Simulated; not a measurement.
# B2Rh6Dy2, PBE: a self-consistent calculation at fixed positions

Program: an electronic-structure code (development build), plane waves with its own PAW datasets. The cell matches entry 1511092 of the Crystallography Open Database, at 1.020 times its volume per atom.

## Input

Lengths are in Å, energies in eV and positions fractional. Keys for the starting density, mixing and convergence are left out.

```yaml
crystal:
  lattice:
    - [4.19537274, 0.0, 4.19537274]
    - [0.0, 4.19537274, 0.0]
    - [4.19537274, 0.0, -4.19537274]
  atoms:
    - { symbol: B, position: [0.0, 0.5, 0.5] }
    - { symbol: B, position: [0.5, 0.5, 0.0] }
    - { symbol: Rh, position: [0.25, 0.5, 0.75] }
    - { symbol: Rh, position: [0.75, 0.5, 0.25] }
    - { symbol: Rh, position: [0.0, 0.0, 0.5] }
    - { symbol: Rh, position: [0.5, 0.0, 0.0] }
    - { symbol: Rh, position: [0.25, 0.5, 0.25] }
    - { symbol: Rh, position: [0.75, 0.5, 0.75] }
    - { symbol: Dy, position: [0.0, 0.0, 0.0] }
    - { symbol: Dy, position: [0.5, 0.0, 0.5] }
kpoints:
  mp_grid: { grid: [3, 4, 3], shift: [0.0, 0.5, 0.0] }
magnetization:
  spin_polarized: true
scf:
  occupations: { method: fermi_dirac }
hamiltonian:
  pseudopotentials: { kind: paw }
  xc: pbe
basis:
  ecutwfc: 420
```

## Result

- Free energy: -59947.1573 eV per cell, -5994.7157 eV per atom (its zero depends on the PAW datasets)
- Energy extrapolated to zero smearing: -59946.8856 eV per cell
- Valence electrons: 148
- k-points at the start of the run: 18 (the crystal's symmetry wasn't imposed)
- Spin: collinear
- Total spin moment of the cell: about 10.2 μB

Electrons near each atom are the smooth valence density's integral over a sphere (radii in Å: B 1.15, Rh 1.40, Dy 1.40). The spheres may overlap, only waves up to 11 Å⁻¹ are summed, and the values aren't ionic charges. The spin moments are the program's own, from other spheres that don't overlap.

| Atom | Electrons | Spin moment, μB |
|---|---|---|
| B 1 | 3.42 | 0.00 |
| B 2 | 3.42 | 0.00 |
| Rh 3 | 16.45 | 0.05 |
| Rh 4 | 16.45 | 0.05 |
| Rh 5 | 16.45 | 0.05 |
| Rh 6 | 16.45 | 0.05 |
| Rh 7 | 16.45 | 0.05 |
| Rh 8 | 16.45 | 0.05 |
| Dy 9 | 17.89 | 4.87 |
| Dy 10 | 17.89 | 4.87 |

Long-wave Fourier components of the smooth valence density, as its integral over the cell times exp(-iG·r), in electrons:

| h k l | d, Å | Re | Im |
|---|---|---|---|
| 0 1 0 | 4.195 | 0.08 | 0.00 |
| 1 0 1 | 4.195 | 0.06 | 0.00 |
| 1 0 -1 | 4.195 | 0.05 | 0.00 |
| 0 0 2 | 2.967 | 6.25 | 0.00 |
| 1 1 1 | 2.967 | 6.26 | 0.00 |
| 1 1 -1 | 2.967 | 6.26 | 0.00 |
| 1 -1 1 | 2.967 | 6.26 | 0.00 |
| 1 -1 -1 | 2.967 | 6.26 | 0.00 |
| 2 0 0 | 2.967 | 6.25 | 0.00 |
| 0 1 2 | 2.422 | 70.9 | 0.00 |
| 0 1 -2 | 2.422 | 70.9 | 0.00 |
| 2 1 0 | 2.422 | 70.9 | 0.00 |
| 2 -1 0 | 2.422 | 70.9 | 0.00 |
| 0 2 0 | 2.098 | 62.0 | 0.00 |

This state isn't known to be the ground state. An open f shell has many self-consistent states, and a run often ends in a higher one.
